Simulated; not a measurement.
# Er2B4C4, PBE +U: a self-consistent calculation at fixed positions

Program: an electronic-structure code (development build), plane waves with its own PAW datasets. The cell is a known structure type with other elements put in, at an estimated volume. It was generated, and needn't be a real material.

## Input

Lengths are in Å, energies in eV and positions fractional. Keys for the starting density, mixing and convergence are left out.

```yaml
crystal:
  lattice:
    - [5.24651734, 0.0, 0.0]
    - [0.0, 5.24651734, 0.0]
    - [0.0, 0.0, 3.49250775]
  atoms:
    - { symbol: Er, position: [0.0, 0.0, 0.0], spin: 2.1 }
    - { symbol: Er, position: [0.5, 0.5, 0.0], spin: 2.1 }
    - { symbol: B, position: [0.3633, 0.8633, 0.5] }
    - { symbol: B, position: [0.1367, 0.3633, 0.5] }
    - { symbol: B, position: [0.6367, 0.1367, 0.5] }
    - { symbol: B, position: [0.8633, 0.6367, 0.5] }
    - { symbol: C, position: [0.1636, 0.6636, 0.5] }
    - { symbol: C, position: [0.3364, 0.1636, 0.5] }
    - { symbol: C, position: [0.8364, 0.3364, 0.5] }
    - { symbol: C, position: [0.6636, 0.8364, 0.5] }
  symmetry: { detect: false, time_reversal: true }
kpoints:
  mp_grid: { grid: [4, 4, 5], shift: [0.5, 0.5, 0.5] }
magnetization:
  spin_polarized: true
scf:
  occupations: { method: fermi_dirac }
hamiltonian:
  pseudopotentials: { kind: paw }
  xc: pbe
  hubbard:
    projectors: all-electron-ortho-atomic
    sites: [{ species: Er, l: f, u_eff: 3.86 }]
basis:
  ecutwfc: 420
```

## Result

- Free energy: -25804.6808 eV per cell, -2580.4681 eV per atom (its zero depends on the PAW datasets)
- Energy extrapolated to zero smearing: -25804.6122 eV per cell
- Valence electrons: 72
- k-points at the start of the run: 40
- Spin: collinear
- Total spin moment of the cell: about 5.4 μB

Electrons near each atom are the smooth valence density's integral over a sphere (radii in Å: Er 1.40, B 1.15, C 1.06). The spheres may overlap, only waves up to 11 Å⁻¹ are summed, and the values aren't ionic charges. The spin moments are the program's own, from other spheres that don't overlap.

| Atom | Electrons | Spin moment, μB |
|---|---|---|
| Er 1 | 20.08 | 2.73 |
| Er 2 | 20.08 | 2.73 |
| B 3 | 4.01 | 0.00 |
| B 4 | 4.01 | 0.00 |
| B 5 | 4.01 | 0.00 |
| B 6 | 4.01 | 0.00 |
| C 7 | 4.43 | 0.00 |
| C 8 | 4.43 | 0.00 |
| C 9 | 4.43 | 0.00 |
| C 10 | 4.43 | 0.00 |

Long-wave Fourier components of the smooth valence density, as its integral over the cell times exp(-iG·r), in electrons:

| h k l | d, Å | Re | Im |
|---|---|---|---|
| 1 1 0 | 3.710 | 26.5 | 0.00 |
| 1 -1 0 | 3.710 | 26.5 | 0.00 |
| 0 0 1 | 3.493 | 13.8 | 0.00 |
| 0 2 0 | 2.623 | 21.4 | 0.00 |
| 2 0 0 | 2.623 | 21.4 | 0.00 |
| 1 1 1 | 2.543 | 29.5 | 0.00 |
| 1 1 -1 | 2.543 | 29.5 | 0.00 |
| 1 -1 1 | 2.543 | 29.5 | 0.00 |
| 1 -1 -1 | 2.543 | 29.5 | 0.00 |
| 1 2 0 | 2.346 | -2.78 | 0.00 |
| 1 -2 0 | 2.346 | 2.77 | 0.00 |
| 2 1 0 | 2.346 | 2.78 | 0.00 |
| 2 -1 0 | 2.346 | -2.77 | 0.00 |
| 0 2 1 | 2.098 | 24.6 | 0.00 |

This state isn't known to be the ground state. An open f shell has many self-consistent states, and a run often ends in a higher one.
